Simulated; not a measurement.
# CoFe2Ge, LDA: a self-consistent calculation at fixed positions

Program: an electronic-structure code (development build), plane waves with its own PAW datasets. The cell is a known structure type with other elements put in, at an estimated volume. It was generated, and needn't be a real material.

## Input

Lengths are in Å, energies in eV and positions fractional. Keys for the starting density, mixing and convergence are left out.

```yaml
crystal:
  lattice:
    - [0.0, 3.03001951, 3.03001951]
    - [3.03001951, 0.0, 3.03001951]
    - [3.03001951, 3.03001951, 0.0]
  atoms:
    - { symbol: Co, position: [0.0, 0.0, 0.0], spin: 2.47, spin_axis: [-0.41557, -0.86418, -0.2837] }
    - { symbol: Fe, position: [0.25, 0.25, 0.25], spin: 3.29, spin_axis: [-0.27689, -0.95918, -0.05749] }
    - { symbol: Ge, position: [0.5, 0.5, 0.5] }
    - { symbol: Fe, position: [0.75, 0.75, 0.75], spin: 3.29, spin_axis: [-0.11621, -0.97799, 0.17329] }
kpoints:
  mp_grid: { grid: [5, 5, 5], shift: [0.0, 0.0, 0.0] }
magnetization:
  noncollinear: true
  spin_orbit: false
scf:
  occupations: { method: fermi_dirac, width: 0.0363 }
hamiltonian:
  pseudopotentials: { kind: paw }
  xc: lda
basis:
  ecutwfc: 420
```

## Result

The moments were held by a constraint that the input above leaves out: spin_locking {"lock_directions": true}.

- Free energy: -18117.1324 eV per cell, -4529.2831 eV per atom (its zero depends on the PAW datasets)
- Energy extrapolated to zero smearing: -18117.1222 eV per cell
- Valence electrons: 63
- k-points at the start of the run: 14
- Spin: spinor wavefunctions
- Total spin moment of the cell: about (-1.6, -5.7, -0.2) μB

Electrons near each atom are the smooth valence density's integral over a sphere (radii in Å: Co 1.39, Fe 1.40, Ge 1.40). The spheres may overlap, only waves up to 11 Å⁻¹ are summed, and the values aren't ionic charges. The spin moments are the program's own, under a smooth weight round each atom that overlaps its neighbours', so an atom can show some of a neighbour's spin and they needn't add up to the total.

| Atom | Electrons | Spin moment (x, y, z), μB |
|---|---|---|
| Co 1 | 16.50 | -0.68, -1.43, -0.46 |
| Fe 2 | 15.64 | -0.59, -2.05, -0.13 |
| Ge 3 | 13.03 | 0.00, 0.03, -0.01 |
| Fe 4 | 15.64 | -0.25, -2.08, 0.37 |

Long-wave Fourier components of the smooth valence density, as the integral over the cell of the density times exp(-iG·r), in electrons:

| h k l | d, Å | Re | Im |
|---|---|---|---|
| 0 0 1 | 3.499 | 3.04 | 0.00 |
| 0 1 0 | 3.499 | 3.04 | 0.00 |
| 1 0 0 | 3.499 | 3.04 | 0.00 |
| 1 1 1 | 3.499 | 3.04 | 0.00 |
| 0 1 1 | 3.030 | -0.65 | 0.00 |
| 1 0 1 | 3.030 | -0.65 | 0.00 |
| 1 1 0 | 3.030 | -0.65 | 0.00 |
| 0 1 -1 | 2.143 | 35.6 | 0.00 |
| 1 0 -1 | 2.143 | 35.6 | 0.00 |
| 1 1 2 | 2.143 | 35.6 | 0.00 |
| 1 -1 0 | 2.143 | 35.6 | 0.00 |
| 1 2 1 | 2.143 | 35.6 | 0.00 |
| 2 1 1 | 2.143 | 35.6 | 0.00 |
| 0 1 2 | 1.827 | 2.03 | 0.00 |
